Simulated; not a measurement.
# Cu4BaAs2, r2SCAN: a self-consistent calculation at fixed positions

Program: an electronic-structure code (development build), plane waves with its own PAW datasets. The cell matches entry 1521018 of the Crystallography Open Database, at 1.050 times its volume per atom.

## Input

Lengths are in Å, energies in eV and positions fractional. Keys for the starting density, mixing and convergence are left out.

```yaml
crystal:
  lattice:
    - [2.151349, 3.726244, 0.0]
    - [-2.151349, 3.726244, 0.0]
    - [0.0, -2.484163, 8.290701]
  atoms:
    - { symbol: Cu, position: [0.1438, 0.1438, 0.4314], spin: 1.0 }
    - { symbol: Cu, position: [0.8562, 0.8562, 0.5686], spin: 1.0 }
    - { symbol: Cu, position: [0.4423, 0.4423, 0.3269], spin: 1.0 }
    - { symbol: Cu, position: [0.5577, 0.5577, 0.6731], spin: 1.0 }
    - { symbol: Ba, position: [0.0, 0.0, 0.0] }
    - { symbol: As, position: [0.2436, 0.2436, 0.7308] }
    - { symbol: As, position: [0.7564, 0.7564, 0.2692] }
kpoints:
  mp_grid: { grid: [5, 5, 2], shift: [0.5, 0.5, 0.0] }
magnetization:
  spin_polarized: true
scf:
  occupations: { method: fermi_dirac }
hamiltonian:
  pseudopotentials: { kind: paw }
  xc: r2scan
basis:
  ecutwfc: 500
```

## Result

- Free energy: -42221.2459 eV per cell, -6031.6066 eV per atom (its zero depends on the PAW datasets)
- Energy extrapolated to zero smearing: -42221.2258 eV per cell
- Valence electrons: 116
- k-points at the start of the run: 18
- Spin: collinear, with every site's spin moment under 0.01 μB

Electrons near each atom are the smooth valence density's integral over a sphere (radii in Å: Cu 1.40, Ba 1.40, As 1.40). The spheres may overlap, only waves up to 11 Å⁻¹ are summed, and the values aren't ionic charges.

| Atom | Electrons |
|---|---|
| Cu 1 | 18.50 |
| Cu 2 | 18.50 |
| Cu 3 | 18.55 |
| Cu 4 | 18.55 |
| Ba 5 | 7.42 |
| As 6 | 14.20 |
| As 7 | 14.20 |

Long-wave Fourier components of the smooth valence density, as its integral over the cell times exp(-iG·r), in electrons:

| h k l | d, Å | Re | Im |
|---|---|---|---|
| 0 0 1 | 8.291 | -45.1 | 0.00 |
| 0 0 2 | 4.145 | -15.3 | 0.00 |
| 1 1 -1 | 3.685 | -4.39 | 0.00 |
| 0 1 0 | 3.685 | -4.39 | 0.00 |
| 1 0 0 | 3.685 | -4.39 | 0.00 |
| 0 1 -1 | 3.570 | -1.73 | 0.00 |
| 1 0 -1 | 3.570 | -1.73 | 0.00 |
| 1 1 0 | 3.570 | -1.72 | 0.00 |
| 0 1 1 | 3.196 | 1.47 | 0.00 |
| 1 0 1 | 3.196 | 1.47 | 0.00 |
| 1 1 -2 | 3.196 | 1.44 | 0.00 |
| 0 1 -2 | 2.982 | 8.66 | 0.00 |
| 1 0 -2 | 2.982 | 8.66 | 0.00 |
| 1 1 1 | 2.982 | 8.66 | 0.00 |

This state isn't known to be the ground state.
